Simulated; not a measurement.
# Rh2SrGa, PBE: a self-consistent calculation at fixed positions

Program: an electronic-structure code (development build), plane waves with its own PAW datasets. The cell is a known structure type with other elements put in, then strained and with its atoms displaced. It was generated, and needn't be a real material.

## Input

Lengths are in Å, energies in eV and positions fractional. Keys for the starting density, mixing and convergence are left out.

```yaml
crystal:
  lattice:
    - [-0.086535, 3.328513, 3.358914]
    - [3.194463, 0.009185, 3.263194]
    - [3.159727, 3.198056, 0.043921]
  atoms:
    - { symbol: Rh, position: [0.231056, 0.240919, 0.288013] }
    - { symbol: Rh, position: [0.737657, 0.743744, 0.733918] }
    - { symbol: Sr, position: [7.7e-05, 0.998943, 0.975144] }
    - { symbol: Ga, position: [0.486658, 0.510508, 0.5018] }
kpoints:
  mp_grid: { grid: [5, 5, 5], shift: [0.5, 0.5, 0.5] }
magnetization:
  spin_polarized: false
scf:
  occupations: { method: fermi_dirac }
  lower_state_search: "off"
hamiltonian:
  pseudopotentials: { kind: paw }
  xc: pbe
basis:
  ecutwfc: 420
```

## Result

- Free energy: -20133.4681 eV per cell, -5033.3670 eV per atom (its zero depends on the PAW datasets)
- Energy extrapolated to zero smearing: -20133.4334 eV per cell
- Valence electrons: 57
- k-points at the start of the run: 63
- Spin: not polarised

Electrons near each atom are the smooth valence density's integral over a sphere (radii in Å: Rh 1.40, Sr 1.40, Ga 1.40). The spheres may overlap, only waves up to 11 Å⁻¹ are summed, and the values aren't ionic charges.

| Atom | Electrons |
|---|---|
| Rh 1 | 16.25 |
| Rh 2 | 16.21 |
| Sr 3 | 8.51 |
| Ga 4 | 12.00 |

Long-wave Fourier components of the smooth valence density, as its integral over the cell times exp(-iG·r), in electrons:

| h k l | d, Å | Re | Im |
|---|---|---|---|
| 1 0 0 | 3.879 | -3.59 | -0.81 |
| 1 1 1 | 3.743 | -0.74 | 1.16 |
| 0 1 0 | 3.732 | -3.95 | 0.71 |
| 0 0 1 | 3.678 | -8.50 | 1.31 |
| 1 1 0 | 3.287 | -8.15 | -3.18 |
| 1 0 1 | 3.255 | -8.16 | 0.82 |
| 0 1 1 | 3.218 | -8.06 | 0.55 |
| 2 1 1 | 2.363 | 27.5 | 4.16 |
| 1 -1 0 | 2.332 | 27.4 | 1.96 |
| 1 0 -1 | 2.317 | 26.7 | 2.95 |
| 1 2 1 | 2.283 | 26.5 | 2.07 |
| 0 1 -1 | 2.265 | 26.1 | 0.99 |
| 1 1 2 | 2.247 | 25.4 | 1.00 |
| 2 1 0 | 2.015 | -5.25 | -0.85 |

This state isn't known to be the ground state.
